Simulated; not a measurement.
# Os, PBE: a self-consistent calculation at fixed positions

Program: an electronic-structure code (development build), plane waves with its own PAW datasets. The system is an isolated atom, molecule or cluster in a periodic box.

## Input

Lengths are in Å, energies in eV and positions fractional. Keys for the starting density, mixing and convergence are left out.

```yaml
crystal:
  lattice:
    - [8.408733, 0.0, 0.0]
    - [0.0, 8.408733, 0.0]
    - [0.0, 0.0, 8.408733]
  atoms:
    - { symbol: Os, position: [0.5, 0.5, 0.5], spin: 4.0 }
kpoints:
  mp_grid: { grid: [1, 1, 1], shift: [0.0, 0.0, 0.0] }
magnetization:
  spin_polarized: true
scf:
  occupations: { method: gaussian, width: 0.0217 }
hamiltonian:
  pseudopotentials: { kind: paw }
  xc: pbe
basis:
  ecutwfc: 420
```

## Result

- Free energy: -11376.1643 eV per cell, -11376.1643 eV per atom (its zero depends on the PAW datasets)
- Energy extrapolated to zero smearing: -11376.1643 eV per cell
- Valence electrons: 16
- k-points at the start of the run: 1 (the crystal's symmetry wasn't imposed)
- Spin: collinear
- Total spin moment of the cell: about 4.0 μB

Electrons near each atom are the smooth valence density's integral over a sphere (radii in Å: Os 1.40). The spheres may overlap, only waves up to 11 Å⁻¹ are summed, and the values aren't ionic charges. The spin moments are the program's own, from other spheres that don't overlap.

| Atom | Electrons | Spin moment, μB |
|---|---|---|
| Os 1 | 14.01 | 4.01 |

Long-wave Fourier components of the smooth valence density, as its integral over the cell times exp(-iG·r), in electrons:

| h k l | d, Å | Re | Im |
|---|---|---|---|
| 0 0 1 | 8.409 | -14.7 | 0.00 |
| 0 1 0 | 8.409 | -14.7 | 0.00 |
| 1 0 0 | 8.409 | -14.7 | 0.00 |
| 0 1 1 | 5.946 | 13.5 | 0.00 |
| 0 1 -1 | 5.946 | 13.5 | 0.00 |
| 1 0 1 | 5.946 | 13.5 | 0.00 |
| 1 0 -1 | 5.946 | 13.5 | 0.00 |
| 1 1 0 | 5.946 | 13.5 | 0.00 |
| 1 -1 0 | 5.946 | 13.5 | 0.00 |
| 1 1 1 | 4.855 | -12.5 | 0.00 |
| 1 1 -1 | 4.855 | -12.5 | 0.00 |
| 1 -1 1 | 4.855 | -12.5 | 0.00 |
| 1 -1 -1 | 4.855 | -12.5 | 0.00 |
| 0 0 2 | 4.204 | 11.7 | 0.00 |

This state isn't known to be the ground state.
